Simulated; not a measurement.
# N2HfSr, a composed functional: a self-consistent calculation at fixed positions

Program: an electronic-structure code (development build), plane waves with its own PAW datasets. The cell is a known structure type with other elements put in, at an estimated volume. It was generated, and needn't be a real material.

## Input

Lengths are in Å, energies in eV and positions fractional. Keys for the starting density, mixing and convergence are left out.

```yaml
crystal:
  lattice:
    - [1.741219, 3.015879, 0.0]
    - [-1.741219, 3.015879, 0.0]
    - [-1.741219, 1.00529, 5.755666]
  atoms:
    - { symbol: "N", position: [0.2361, 0.5278, 0.7083] }
    - { symbol: "N", position: [0.7639, 0.4722, 0.2917] }
    - { symbol: Hf, position: [0.5, 0.0, 0.5] }
    - { symbol: Sr, position: [0.0, 0.0, 0.0] }
kpoints:
  mp_grid: { grid: [4, 4, 2], shift: [0, 0, 0] }
magnetization:
  spin_polarized: false
scf:
  occupations: { method: fermi_dirac }
hamiltonian:
  pseudopotentials: { kind: paw }
  xc:
    exchange: hjs_pbesol
    correlation: pbesol
    exx: { coeff: 0.25, omega: 0.282 }
basis:
  ecutwfc: 420
```

## Result

The hybrid ran on the mesh above. Its free energy and density were then corrected to a 6×6×3 mesh, by adding the change that a PBEsol run showed between the two meshes.

- Free energy: -19905.0128 eV per cell, -4976.2532 eV per atom (its zero depends on the PAW datasets)
- Valence electrons: 46
- k-points at the start of the run: 14
- Spin: not polarised

Electrons near each atom are the smooth valence density's integral over a sphere (radii in Å: N 1.02, Hf 1.40, Sr 1.40). The spheres may overlap, only waves up to 11 Å⁻¹ are summed, and the values aren't ionic charges.

| Atom | Electrons |
|---|---|
| N 1 | 4.84 |
| N 2 | 4.84 |
| Hf 3 | 23.85 |
| Sr 4 | 8.22 |

Long-wave Fourier components of the smooth valence density, as its integral over the cell times exp(-iG·r), in electrons:

| h k l | d, Å | Re | Im |
|---|---|---|---|
| 0 0 1 | 5.756 | -17.4 | 0.00 |
| 0 1 1 | 2.971 | -11.9 | 0.00 |
| 1 0 0 | 2.971 | -11.9 | 0.00 |
| 1 1 0 | 2.971 | -11.9 | 0.00 |
| 0 0 2 | 2.878 | 15.4 | 0.00 |
| 0 1 0 | 2.847 | 14.5 | 0.00 |
| 1 1 1 | 2.847 | 14.5 | 0.00 |
| 1 0 -1 | 2.847 | 14.5 | 0.00 |
| 0 1 2 | 2.472 | 24.0 | 0.00 |
| 1 0 1 | 2.472 | 24.0 | 0.00 |
| 1 1 -1 | 2.472 | 24.0 | 0.00 |
| 0 1 -1 | 2.272 | -8.73 | 0.00 |
| 1 0 -2 | 2.272 | -8.73 | 0.00 |
| 1 1 2 | 2.272 | -8.73 | 0.00 |

This state isn't known to be the ground state.
